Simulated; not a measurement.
# PbCl6C, a composed functional: a self-consistent calculation at fixed positions

Program: an electronic-structure code (development build), plane waves with its own PAW datasets. The cell is a known structure type with other elements put in, at an estimated volume. It was generated, and needn't be a real material.

## Input

Lengths are in Å, energies in eV and positions fractional. Keys for the starting density, mixing and convergence are left out.

```yaml
crystal:
  lattice:
    - [3.128896, 5.419403, 0.0]
    - [-3.128896, 5.419403, 0.0]
    - [0.0, -3.612932, 5.665247]
  atoms:
    - { symbol: Pb, position: [0.5, 0.5, 0.5] }
    - { symbol: Cl, position: [0.239, 0.619, 0.76] }
    - { symbol: Cl, position: [0.902, 0.239, 0.76] }
    - { symbol: Cl, position: [0.619, 0.902, 0.76] }
    - { symbol: Cl, position: [0.761, 0.381, 0.24] }
    - { symbol: Cl, position: [0.098, 0.761, 0.24] }
    - { symbol: Cl, position: [0.381, 0.098, 0.24] }
    - { symbol: C, position: [0.0, 0.0, 0.0] }
kpoints:
  mp_grid: { grid: [2, 2, 2], shift: [0, 0, 0] }
magnetization:
  spin_polarized: false
scf:
  occupations: { method: fermi_dirac }
hamiltonian:
  pseudopotentials: { kind: paw }
  xc:
    exchange: pbe
    correlation: pbe
    exx: { coeff: 0.284, omega: 0.2 }
basis:
  ecutwfc: 420
```

## Result

The hybrid ran on the mesh above. Its free energy and density were then corrected to a 4×4×3 mesh, by adding the change that a PBE run showed between the two meshes.

- Free energy: -18639.9081 eV per cell, -2329.9885 eV per atom (its zero depends on the PAW datasets)
- Valence electrons: 60
- k-points at the start of the run: 4
- Spin: not polarised

Electrons near each atom are the smooth valence density's integral over a sphere (radii in Å: Pb 1.40, Cl 1.28, C 1.06). The spheres may overlap, only waves up to 11 Å⁻¹ are summed, and the values aren't ionic charges.

| Atom | Electrons |
|---|---|
| Pb 1 | 11.88 |
| Cl 2 | 6.15 |
| Cl 3 | 6.15 |
| Cl 4 | 6.15 |
| Cl 5 | 6.15 |
| Cl 6 | 6.15 |
| Cl 7 | 6.15 |
| C 8 | 2.85 |

Long-wave Fourier components of the smooth valence density, as its integral over the cell times exp(-iG·r), in electrons:

| h k l | d, Å | Re | Im |
|---|---|---|---|
| 0 0 1 | 5.665 | -5.84 | 0.00 |
| 1 1 -1 | 5.163 | -6.00 | 0.00 |
| 0 1 0 | 5.163 | -6.00 | 0.00 |
| 1 0 0 | 5.163 | -6.00 | 0.00 |
| 0 1 -1 | 4.569 | 15.5 | 0.00 |
| 1 0 -1 | 4.569 | 15.5 | 0.00 |
| 1 1 0 | 4.569 | 15.5 | 0.00 |
| 1 1 -2 | 3.344 | 8.17 | 0.00 |
| 0 1 1 | 3.344 | 8.17 | 0.00 |
| 1 0 1 | 3.344 | 8.17 | 0.00 |
| 1 2 -1 | 3.129 | -0.90 | 0.00 |
| 2 1 -1 | 3.129 | -0.90 | 0.00 |
| 1 -1 0 | 3.129 | -0.90 | 0.00 |
| 0 1 -2 | 2.880 | -5.99 | 0.00 |

This state isn't known to be the ground state.
